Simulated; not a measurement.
# Na2Au2O4, a composed functional: a self-consistent calculation at fixed positions

Program: an electronic-structure code (development build), plane waves with its own PAW datasets. The cell matches entry 8101055 of the Crystallography Open Database, at 0.971 times its volume per atom.

## Input

Lengths are in Å, energies in eV and positions fractional. Keys for the starting density, mixing and convergence are left out.

```yaml
crystal:
  lattice:
    - [3.857613, 0.0, 0.0]
    - [1.928807, -5.63105, 0.0]
    - [0.0, 0.0, -5.629564]
  atoms:
    - { symbol: Na, position: [0.312, 0.376, 0.75] }
    - { symbol: Na, position: [0.688, 0.624, 0.25] }
    - { symbol: Au, position: [0.984, 0.032, 0.75] }
    - { symbol: Au, position: [0.016, 0.968, 0.25] }
    - { symbol: O, position: [0.118, 0.764, 0.0] }
    - { symbol: O, position: [0.882, 0.236, 0.5] }
    - { symbol: O, position: [0.882, 0.236, 0.0] }
    - { symbol: O, position: [0.118, 0.764, 0.5] }
kpoints:
  mp_grid: { grid: [5, 3, 3], shift: [0.0, 0.5, 0.5] }
magnetization:
  spin_polarized: false
scf:
  occupations: { method: fermi_dirac }
  lower_state_search: "off"
hamiltonian:
  pseudopotentials: { kind: paw }
  xc: { exchange: rpbe, correlation: pbe }
basis:
  ecutwfc: 420
```

## Result

- Free energy: -31575.4168 eV per cell, -3946.9271 eV per atom (its zero depends on the PAW datasets)
- Energy extrapolated to zero smearing: -31575.4168 eV per cell
- Valence electrons: 80
- k-points at the start of the run: 16
- Spin: not polarised

Electrons near each atom are the smooth valence density's integral over a sphere (radii in Å: Na 1.40, Au 1.40, O 0.95). The spheres may overlap, only waves up to 11 Å⁻¹ are summed, and the values aren't ionic charges.

| Atom | Electrons |
|---|---|
| Na 1 | 8.33 |
| Na 2 | 8.33 |
| Au 3 | 18.83 |
| Au 4 | 18.83 |
| O 5 | 5.77 |
| O 6 | 5.77 |
| O 7 | 5.77 |
| O 8 | 5.77 |

Long-wave Fourier components of the smooth valence density, as its integral over the cell times exp(-iG·r), in electrons:

| h k l | d, Å | Re | Im |
|---|---|---|---|
| 0 1 0 | 5.631 | 22.3 | 0.00 |
| 0 1 1 | 3.981 | 15.9 | 0.00 |
| 0 1 -1 | 3.981 | -15.9 | 0.00 |
| 1 0 0 | 3.650 | 35.6 | 0.00 |
| 1 1 0 | 3.650 | 35.6 | 0.00 |
| 1 0 1 | 3.062 | 10.1 | 0.00 |
| 1 0 -1 | 3.062 | -10.1 | 0.00 |
| 1 1 1 | 3.062 | -10.1 | 0.00 |
| 1 1 -1 | 3.062 | 10.1 | 0.00 |
| 0 2 0 | 2.816 | 3.32 | 0.00 |
| 0 0 2 | 2.815 | -17.6 | 0.00 |
| 1 2 0 | 2.690 | 21.5 | 0.00 |
| 1 -1 0 | 2.690 | 21.5 | 0.00 |
| 0 2 1 | 2.518 | -4.60 | 0.00 |

This state isn't known to be the ground state.
